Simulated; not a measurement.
# O6Ca2H6, PBE: a self-consistent calculation at fixed positions

Program: an electronic-structure code (development build), plane waves with its own PAW datasets. The cell is a known structure type with other elements put in, then strained and with its atoms displaced. It was generated, and needn't be a real material.

## Input

Lengths are in Å, energies in eV and positions fractional. Keys for the starting density, mixing and convergence are left out.

```yaml
crystal:
  lattice:
    - [6.391442, -0.086697, -0.119678]
    - [-3.270803, 5.51425, -0.034537]
    - [-0.068301, -0.062193, 3.703025]
  atoms:
    - { symbol: O, position: [0.396056, 0.306041, 0.265383] }
    - { symbol: O, position: [0.061611, 0.378837, 0.732959] }
    - { symbol: O, position: [0.698762, 0.082086, 0.26254] }
    - { symbol: O, position: [0.620332, 0.677752, 0.767629] }
    - { symbol: O, position: [0.926534, 0.623929, 0.256638] }
    - { symbol: O, position: [0.30663, 0.907095, 0.740521] }
    - { symbol: Ca, position: [0.348029, 0.68364, 0.259056] }
    - { symbol: Ca, position: [0.650473, 0.304232, 0.752758] }
    - { symbol: H, position: [0.280158, 0.138261, 0.2636] }
    - { symbol: H, position: [0.123383, 0.280218, 0.732661] }
    - { symbol: H, position: [0.866736, 0.144573, 0.25567] }
    - { symbol: H, position: [0.703648, 0.858741, 0.752036] }
    - { symbol: H, position: [0.879424, 0.730632, 0.262053] }
    - { symbol: H, position: [0.15322, 0.865021, 0.755886] }
kpoints:
  mp_grid: { grid: [4, 4, 5], shift: [0.5, 0.0, 0.5] }
magnetization:
  spin_polarized: false
scf:
  occupations: { method: gaussian, width: 0.0102 }
  lower_state_search: "off"
hamiltonian:
  pseudopotentials: { kind: paw }
  xc: pbe
basis:
  ecutwfc: 420
```

## Result

- Free energy: -7136.2738 eV per cell, -509.7338 eV per atom (its zero depends on the PAW datasets)
- Energy extrapolated to zero smearing: -7136.2734 eV per cell
- Valence electrons: 62
- k-points at the start of the run: 40
- Spin: not polarised

Electrons near each atom are the smooth valence density's integral over a sphere (radii in Å: O 0.95, Ca 1.40, H 0.66). The spheres may overlap, only waves up to 11 Å⁻¹ are summed, and the values aren't ionic charges.

| Atom | Electrons |
|---|---|
| O 1 | 5.78 |
| O 2 | 5.80 |
| O 3 | 5.82 |
| O 4 | 5.70 |
| O 5 | 5.79 |
| O 6 | 5.88 |
| Ca 7 | 8.47 |
| Ca 8 | 8.52 |
| H 9 | 1.16 |
| H 10 | 1.25 |
| H 11 | 1.16 |
| H 12 | 0.99 |
| H 13 | 1.32 |
| H 14 | 1.34 |

Long-wave Fourier components of the smooth valence density, as its integral over the cell times exp(-iG·r), in electrons:

| h k l | d, Å | Re | Im |
|---|---|---|---|
| 1 -1 0 | 5.584 | -10.2 | -0.43 |
| 0 1 0 | 5.467 | -7.15 | -0.10 |
| 1 0 0 | 5.448 | -9.73 | 0.74 |
| 0 0 1 | 3.699 | -1.79 | 0.00 |
| 1 -2 0 | 3.205 | -1.60 | -0.35 |
| 2 -1 0 | 3.193 | -0.81 | 1.36 |
| 1 0 -1 | 3.134 | 1.95 | 0.87 |
| 1 1 0 | 3.128 | 1.02 | 0.20 |
| 0 1 -1 | 3.115 | -3.34 | 1.03 |
| 1 -1 -1 | 3.106 | -1.37 | 0.44 |
| 1 -1 1 | 3.062 | 3.09 | -1.03 |
| 0 1 1 | 3.015 | 3.18 | 0.56 |
| 1 0 1 | 2.992 | -2.52 | 1.14 |
| 2 -2 0 | 2.792 | -5.44 | -1.47 |

This state isn't known to be the ground state.
